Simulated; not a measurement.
# P2Co2Nb8, PBE: a self-consistent calculation at fixed positions

Program: an electronic-structure code (development build), plane waves with its own PAW datasets. The cell is a slab in vacuum. It was generated, and needn't be a real material.

## Input

Lengths are in Å, energies in eV and positions fractional. Keys for the starting density, mixing and convergence are left out.

```yaml
crystal:
  lattice:
    - [7.949869, 0.0, 0.0]
    - [-3.293451, -7.301268, 0.0]
    - [0.0, 0.0, 19.86476487]
  atoms:
    - { symbol: P, position: [0.403877, 0.605179, 0.46820527] }
    - { symbol: P, position: [0.262149, 0.747663, 0.55635607] }
    - { symbol: Co, position: [0.916722, 0.096013, 0.46957527] }
    - { symbol: Co, position: [0.761446, 0.243679, 0.55366352] }
    - { symbol: Nb, position: [0.498064, 0.319066, 0.51360009] }
    - { symbol: Nb, position: [0.916074, 0.618993, 0.57210669] }
    - { symbol: Nb, position: [0.176724, 0.002166, 0.5088488] }
    - { symbol: Nb, position: [0.767727, 0.734954, 0.45758371] }
    - { symbol: Nb, position: [0.121759, 0.380667, 0.54812108] }
    - { symbol: Nb, position: [0.8098, 0.356946, 0.42789331] }
    - { symbol: Nb, position: [0.558015, 0.971977, 0.48804966] }
    - { symbol: Nb, position: [0.127814, 0.69021, 0.43020245] }
kpoints:
  mp_grid: { grid: [3, 3, 1], shift: [0.0, 0.0, 0.0] }
magnetization:
  spin_polarized: false
scf:
  occupations: { method: gaussian, width: 0.0918 }
  lower_state_search: "off"
hamiltonian:
  pseudopotentials: { kind: paw }
  xc: pbe
efield:
  axis: 3
  dipole_correction: true
basis:
  ecutwfc: 420
```

## Result

- Free energy: -48166.9782 eV per cell, -4013.9149 eV per atom (its zero depends on the PAW datasets)
- Energy extrapolated to zero smearing: -48166.9308 eV per cell
- Valence electrons: 148
- k-points at the start of the run: 5
- Spin: not polarised

Electrons near each atom are the smooth valence density's integral over a sphere (radii in Å: P 1.39, Co 1.39, Nb 1.40). The spheres may overlap, only waves up to 11 Å⁻¹ are summed, and the values aren't ionic charges.

| Atom | Electrons |
|---|---|
| P 1 | 4.53 |
| P 2 | 4.68 |
| Co 3 | 16.60 |
| Co 4 | 16.70 |
| Nb 5 | 11.16 |
| Nb 6 | 11.14 |
| Nb 7 | 11.23 |
| Nb 8 | 11.11 |
| Nb 9 | 11.11 |
| Nb 10 | 11.13 |
| Nb 11 | 11.20 |
| Nb 12 | 11.20 |

Long-wave Fourier components of the smooth valence density, as its integral over the cell times exp(-iG·r), in electrons:

| h k l | d, Å | Re | Im |
|---|---|---|---|
| 0 0 1 | 19.865 | -139 | -1.04 |
| 0 0 2 | 9.932 | 115 | 1.69 |
| 0 1 0 | 7.301 | -0.55 | -14.0 |
| 1 0 0 | 7.247 | 25.6 | 22.7 |
| 0 1 1 | 6.853 | 4.58 | 10.9 |
| 0 1 -1 | 6.853 | -7.78 | 17.3 |
| 1 0 1 | 6.808 | -20.8 | -21.5 |
| 1 0 -1 | 6.808 | -24.7 | -20.5 |
| 1 -1 0 | 6.703 | -25.3 | -3.21 |
| 0 0 3 | 6.622 | -82.3 | -1.82 |
| 1 -1 1 | 6.351 | 24.2 | -0.36 |
| 1 -1 -1 | 6.351 | 20.0 | 4.73 |
| 0 1 2 | 5.883 | -4.41 | -8.03 |
| 0 1 -2 | 5.883 | 19.0 | -20.4 |

This state isn't known to be the ground state.
